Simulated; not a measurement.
# Cl, PBE: a self-consistent calculation at fixed positions

Program: an electronic-structure code (development build), plane waves with its own PAW datasets. The system is an isolated atom, molecule or cluster in a periodic box.

## Input

Lengths are in Å, energies in eV and positions fractional. Keys for the starting density, mixing and convergence are left out.

```yaml
crystal:
  lattice:
    - [7.346198, 0.0, 0.0]
    - [0.0, 7.76168, 0.0]
    - [0.0, 0.0, 7.124542]
  atoms:
    - { symbol: Cl, position: [0.5, 0.5, 0.5], spin: 1.0 }
kpoints:
  mp_grid: { grid: [1, 1, 1], shift: [0.0, 0.0, 0.0] }
magnetization:
  spin_polarized: true
scf:
  occupations: { method: fermi_dirac }
hamiltonian:
  pseudopotentials: { kind: paw }
  xc: pbe
basis:
  ecutwfc: 420
```

## Result

- Free energy: -1078.0936 eV per cell, -1078.0936 eV per atom (its zero depends on the PAW datasets)
- Energy extrapolated to zero smearing: -1077.9980 eV per cell
- Valence electrons: 7
- k-points at the start of the run: 1
- Spin: collinear
- Total spin moment of the cell: about 1.0 μB

Electrons near each atom are the smooth valence density's integral over a sphere (radii in Å: Cl 1.28). The spheres may overlap, only waves up to 11 Å⁻¹ are summed, and the values aren't ionic charges. The spin moments are the program's own, from other spheres that don't overlap.

| Atom | Electrons | Spin moment, μB |
|---|---|---|
| Cl 1 | 5.82 | 1.00 |

Long-wave Fourier components of the smooth valence density, as its integral over the cell times exp(-iG·r), in electrons:

| h k l | d, Å | Re | Im |
|---|---|---|---|
| 0 1 0 | 7.762 | -6.25 | 0.00 |
| 1 0 0 | 7.346 | -6.18 | 0.00 |
| 0 0 1 | 7.125 | -6.13 | 0.00 |
| 1 1 0 | 5.335 | 5.53 | 0.00 |
| 1 -1 0 | 5.335 | 5.53 | 0.00 |
| 0 1 1 | 5.249 | 5.49 | 0.00 |
| 0 1 -1 | 5.249 | 5.49 | 0.00 |
| 1 0 1 | 5.114 | 5.42 | 0.00 |
| 1 0 -1 | 5.114 | 5.42 | 0.00 |
| 1 1 1 | 4.271 | -4.86 | 0.00 |
| 1 1 -1 | 4.271 | -4.86 | 0.00 |
| 1 -1 1 | 4.271 | -4.86 | 0.00 |
| 1 -1 -1 | 4.271 | -4.86 | 0.00 |
| 0 2 0 | 3.881 | 4.51 | 0.00 |

This state isn't known to be the ground state.
